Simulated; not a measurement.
# SnCl6Tl2, r2SCAN: a self-consistent calculation at fixed positions

Program: an electronic-structure code (development build), plane waves with its own PAW datasets. The cell is a crystal's, with a point defect. It was generated, and needn't be a real material.

## Input

Lengths are in Å, energies in eV and positions fractional. Keys for the starting density, mixing and convergence are left out.

```yaml
crystal:
  lattice:
    - [-0.119242, 4.973487, 5.00257]
    - [4.774323, -0.069159, 4.952486]
    - [4.830155, 4.979236, -0.124991]
  atoms:
    - { symbol: Sn, position: [0.00909, 0.001268, 0.029168] }
    - { symbol: Cl, position: [0.284689, 0.241044, 0.231234] }
    - { symbol: Tl, position: [0.716893, 0.77456, 0.783577] }
    - { symbol: Cl, position: [0.713239, 0.22201, 0.249611] }
    - { symbol: Cl, position: [0.283603, 0.783304, 0.218744] }
    - { symbol: Cl, position: [0.254564, 0.75054, 0.775591] }
    - { symbol: Cl, position: [0.696321, 0.22882, 0.771364] }
    - { symbol: Tl, position: [0.263341, 0.23257, 0.77805] }
    - { symbol: Cl, position: [0.719294, 0.7478, 0.241053] }
kpoints:
  mp_grid: { grid: [3, 3, 3], shift: [0.0, 0.0, 0.0] }
magnetization:
  spin_polarized: false
scf:
  occupations: { method: tetrahedron }
  lower_state_search: "off"
hamiltonian:
  pseudopotentials: { kind: paw }
  xc: r2scan
basis:
  ecutwfc: 500
```

## Result

- Free energy: -35461.6685 eV per cell, -3940.1854 eV per atom (its zero depends on the PAW datasets)
- Valence electrons: 82
- k-points at the start of the run: 14
- Spin: not polarised

Electrons near each atom are the smooth valence density's integral over a sphere (radii in Å: Sn 1.40, Cl 1.28, Tl 1.40). The spheres may overlap, only waves up to 11 Å⁻¹ are summed, and the values aren't ionic charges.

| Atom | Electrons |
|---|---|
| Sn 1 | 12.42 |
| Cl 2 | 6.10 |
| Tl 3 | 11.12 |
| Cl 4 | 6.28 |
| Cl 5 | 6.24 |
| Cl 6 | 6.18 |
| Cl 7 | 6.14 |
| Tl 8 | 11.23 |
| Cl 9 | 6.14 |

Long-wave Fourier components of the smooth valence density, as its integral over the cell times exp(-iG·r), in electrons:

| h k l | d, Å | Re | Im |
|---|---|---|---|
| 0 0 1 | 5.808 | 19.3 | 6.69 |
| 1 0 0 | 5.802 | 1.45 | -1.15 |
| 0 1 0 | 5.721 | 17.6 | -0.21 |
| 1 1 1 | 5.617 | 6.84 | -11.3 |
| 1 1 0 | 5.037 | 0.56 | 0.35 |
| 1 0 1 | 5.010 | 9.68 | -4.14 |
| 0 1 1 | 4.859 | 11.2 | 0.18 |
| 0 1 -1 | 3.580 | 9.75 | 1.57 |
| 1 0 -1 | 3.561 | 7.51 | 0.33 |
| 2 1 1 | 3.526 | 9.41 | -2.97 |
| 1 -1 0 | 3.511 | 15.7 | -0.54 |
| 1 1 2 | 3.465 | 15.2 | -8.48 |
| 1 2 1 | 3.437 | 8.33 | -6.77 |
| 1 1 -1 | 3.066 | 7.57 | 7.34 |

This state isn't known to be the ground state.
